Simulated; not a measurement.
# Rb2Co2Br6, PBE with spin-orbit coupling: a self-consistent calculation at fixed positions

Program: an electronic-structure code (development build), plane waves with its own PAW datasets. The cell is a known structure type with other elements put in, at an estimated volume. It was generated, and needn't be a real material.

## Input

Lengths are in Å, energies in eV and positions fractional. Keys for the starting density, mixing and convergence are left out.

```yaml
crystal:
  lattice:
    - [7.332172, 0.0, 0.0]
    - [-3.666086, 6.349849, 0.0]
    - [0.0, 0.0, 6.119648]
  atoms:
    - { symbol: Rb, position: [0.3333, 0.6667, 0.75] }
    - { symbol: Rb, position: [0.6666, 0.3333, 0.25] }
    - { symbol: Co, position: [0.0, 0.0, 0.0] }
    - { symbol: Co, position: [0.0, 0.0, 0.5] }
    - { symbol: Br, position: [0.15752, 0.31504, 0.25] }
    - { symbol: Br, position: [0.84248, 0.15752, 0.75] }
    - { symbol: Br, position: [0.68496, 0.84248, 0.25] }
    - { symbol: Br, position: [0.84248, 0.68496, 0.75] }
    - { symbol: Br, position: [0.15752, 0.84248, 0.25] }
    - { symbol: Br, position: [0.31504, 0.15752, 0.75] }
kpoints:
  mp_grid: { grid: [3, 3, 3], shift: [0.0, 0.0, 0.0] }
magnetization:
  noncollinear: true
  spin_orbit: true
scf:
  occupations: { method: fermi_dirac }
hamiltonian:
  pseudopotentials: { kind: paw_fr }
  xc: pbe
basis:
  ecutwfc: 420
```

## Result

- Free energy: -33497.8152 eV per cell, -3349.7815 eV per atom (its zero depends on the PAW datasets)
- Energy extrapolated to zero smearing: -33497.6455 eV per cell
- Valence electrons: 94
- k-points at the start of the run: 8
- Spin: spinor wavefunctions, with every site's spin moment under 0.01 μB

Electrons near each atom are the smooth valence density's integral over a sphere (radii in Å: Rb 1.40, Co 1.39, Br 1.40). The spheres may overlap, only waves up to 11 Å⁻¹ are summed, and the values aren't ionic charges.

| Atom | Electrons |
|---|---|
| Rb 1 | 7.41 |
| Rb 2 | 7.41 |
| Co 3 | 16.46 |
| Co 4 | 16.46 |
| Br 5 | 6.11 |
| Br 6 | 6.11 |
| Br 7 | 6.11 |
| Br 8 | 6.11 |
| Br 9 | 6.11 |
| Br 10 | 6.11 |

Long-wave Fourier components of the smooth valence density, as its integral over the cell times exp(-iG·r), in electrons:

| h k l | d, Å | Re | Im |
|---|---|---|---|
| 0 1 0 | 6.350 | 32.3 | 0.00 |
| 1 0 0 | 6.350 | 32.3 | 0.00 |
| 1 -1 0 | 6.350 | 32.3 | 0.00 |
| 0 1 1 | 4.406 | -3.31 | 0.00 |
| 0 1 -1 | 4.406 | 3.31 | 0.00 |
| 1 0 1 | 4.406 | 3.31 | 0.00 |
| 1 0 -1 | 4.406 | -3.31 | 0.00 |
| 1 -1 1 | 4.406 | -3.31 | 0.00 |
| 1 -1 -1 | 4.406 | 3.31 | 0.00 |
| 1 1 0 | 3.666 | 30.0 | 0.00 |
| 1 -2 0 | 3.666 | 30.0 | 0.00 |
| 2 -1 0 | 3.666 | 30.0 | 0.01 |
| 0 2 0 | 3.175 | 12.0 | 0.00 |
| 2 0 0 | 3.175 | 12.0 | 0.00 |

A later search on this cell and these settings reached a state 95 meV per atom lower, so the state above isn't the ground state.
